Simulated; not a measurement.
# NaZn15S16, r2SCAN: a self-consistent calculation at fixed positions

Program: an electronic-structure code (development build), plane waves with its own PAW datasets. The cell is a crystal's, with a point defect. It was generated, and needn't be a real material.

## Input

Lengths are in Å, energies in eV and positions fractional. Keys for the starting density, mixing and convergence are left out.

```yaml
crystal:
  lattice:
    - [-5.4884023, 5.4884023, 5.4884023]
    - [5.4884023, -5.4884023, 5.4884023]
    - [5.4884023, 5.4884023, -5.4884023]
  atoms:
    - { symbol: Na, position: [0.0, 0.0, 0.0] }
    - { symbol: Zn, position: [0.0, 0.25, 0.75] }
    - { symbol: Zn, position: [0.0, 0.5, 0.5] }
    - { symbol: Zn, position: [0.0, 0.75, 0.25] }
    - { symbol: Zn, position: [0.25, 0.0, 0.75] }
    - { symbol: Zn, position: [0.25, 0.25, 0.5] }
    - { symbol: Zn, position: [0.25, 0.5, 0.25] }
    - { symbol: Zn, position: [0.25, 0.75, 0.0] }
    - { symbol: Zn, position: [0.5, 0.0, 0.5] }
    - { symbol: Zn, position: [0.5, 0.25, 0.25] }
    - { symbol: Zn, position: [0.5, 0.5, 0.0] }
    - { symbol: Zn, position: [0.5, 0.75, 0.75] }
    - { symbol: Zn, position: [0.75, 0.0, 0.25] }
    - { symbol: Zn, position: [0.75, 0.25, 0.0] }
    - { symbol: Zn, position: [0.75, 0.5, 0.75] }
    - { symbol: Zn, position: [0.75, 0.75, 0.5] }
    - { symbol: S, position: [0.247407007, 0.247407007, 0.247407007], spin: 0.25 }
    - { symbol: S, position: [0.25, 0.5, 0.0] }
    - { symbol: S, position: [0.25, 0.75, 0.75] }
    - { symbol: S, position: [0.25, 0.0, 0.5] }
    - { symbol: S, position: [0.5, 0.25, 0.0] }
    - { symbol: S, position: [0.5, 0.5, 0.75] }
    - { symbol: S, position: [0.5, 0.75, 0.5] }
    - { symbol: S, position: [0.5, 0.0, 0.25] }
    - { symbol: S, position: [0.75, 0.25, 0.75] }
    - { symbol: S, position: [0.75, 0.5, 0.5] }
    - { symbol: S, position: [0.75, 0.75, 0.25] }
    - { symbol: S, position: [0.752592993, 0.0, 0.0], spin: 0.25 }
    - { symbol: S, position: [0.0, 0.25, 0.5] }
    - { symbol: S, position: [0.0, 0.5, 0.25] }
    - { symbol: S, position: [0.0, 0.752592993, 0.0], spin: 0.25 }
    - { symbol: S, position: [0.0, 0.0, 0.752592993], spin: 0.25 }
kpoints:
  mp_grid: { grid: [3, 3, 3], shift: [0.0, 0.0, 0.0] }
magnetization:
  spin_polarized: true
scf:
  occupations: { method: fermi_dirac, width: 0.0136 }
hamiltonian:
  pseudopotentials: { kind: paw }
  xc: r2scan
basis:
  ecutwfc: 500
```

## Result

- Free energy: -65895.5016 eV per cell, -2059.2344 eV per atom (its zero depends on the PAW datasets)
- Energy extrapolated to zero smearing: -65895.4993 eV per cell
- Valence electrons: 285
- k-points at the start of the run: 4
- Spin: collinear, with every site's spin moment under 0.01 μB

Electrons near each atom are the smooth valence density's integral over a sphere (radii in Å: Na 1.40, Zn 1.40, S 1.32). The spheres may overlap, only waves up to 11 Å⁻¹ are summed, and the values aren't ionic charges.

| Atom | Electrons |
|---|---|
| Na 1 | 8.93 |
| Zn 2 | 11.33 |
| Zn 3 | 11.33 |
| Zn 4 | 11.33 |
| Zn 5 | 11.33 |
| Zn 6 | 11.33 |
| Zn 7 | 11.33 |
| Zn 8 | 11.33 |
| Zn 9 | 11.33 |
| Zn 10 | 11.33 |
| Zn 11 | 11.33 |
| Zn 12 | 11.33 |
| Zn 13 | 11.33 |
| Zn 14 | 11.33 |
| Zn 15 | 11.33 |
| Zn 16 | 11.33 |
| S 17 | 5.40 |
| S 18 | 5.42 |
| S 19 | 5.42 |
| S 20 | 5.42 |
| S 21 | 5.42 |
| S 22 | 5.42 |
| S 23 | 5.42 |
| S 24 | 5.42 |
| S 25 | 5.42 |
| S 26 | 5.42 |
| S 27 | 5.42 |
| S 28 | 5.40 |
| S 29 | 5.42 |
| S 30 | 5.42 |
| S 31 | 5.40 |
| S 32 | 5.40 |

Long-wave Fourier components of the smooth valence density, as its integral over the cell times exp(-iG·r), in electrons:

| h k l | d, Å | Re | Im |
|---|---|---|---|
| 0 0 1 | 7.762 | -2.47 | 0.00 |
| 0 1 0 | 7.762 | -2.47 | 0.00 |
| 0 1 -1 | 7.762 | -2.47 | 0.00 |
| 1 0 0 | 7.762 | -2.47 | 0.00 |
| 1 0 -1 | 7.762 | -2.47 | 0.00 |
| 1 -1 0 | 7.762 | -2.47 | 0.00 |
| 1 1 -1 | 5.488 | -2.22 | 0.00 |
| 1 -1 1 | 5.488 | -2.22 | 0.00 |
| 1 -1 -1 | 5.488 | -2.22 | 0.00 |
| 0 1 1 | 4.481 | -2.14 | -0.02 |
| 0 1 -2 | 4.481 | -2.14 | -0.02 |
| 0 2 -1 | 4.481 | -2.14 | 0.02 |
| 1 0 1 | 4.481 | -2.14 | -0.02 |
| 1 0 -2 | 4.481 | -2.14 | -0.02 |

This state isn't known to be the ground state.
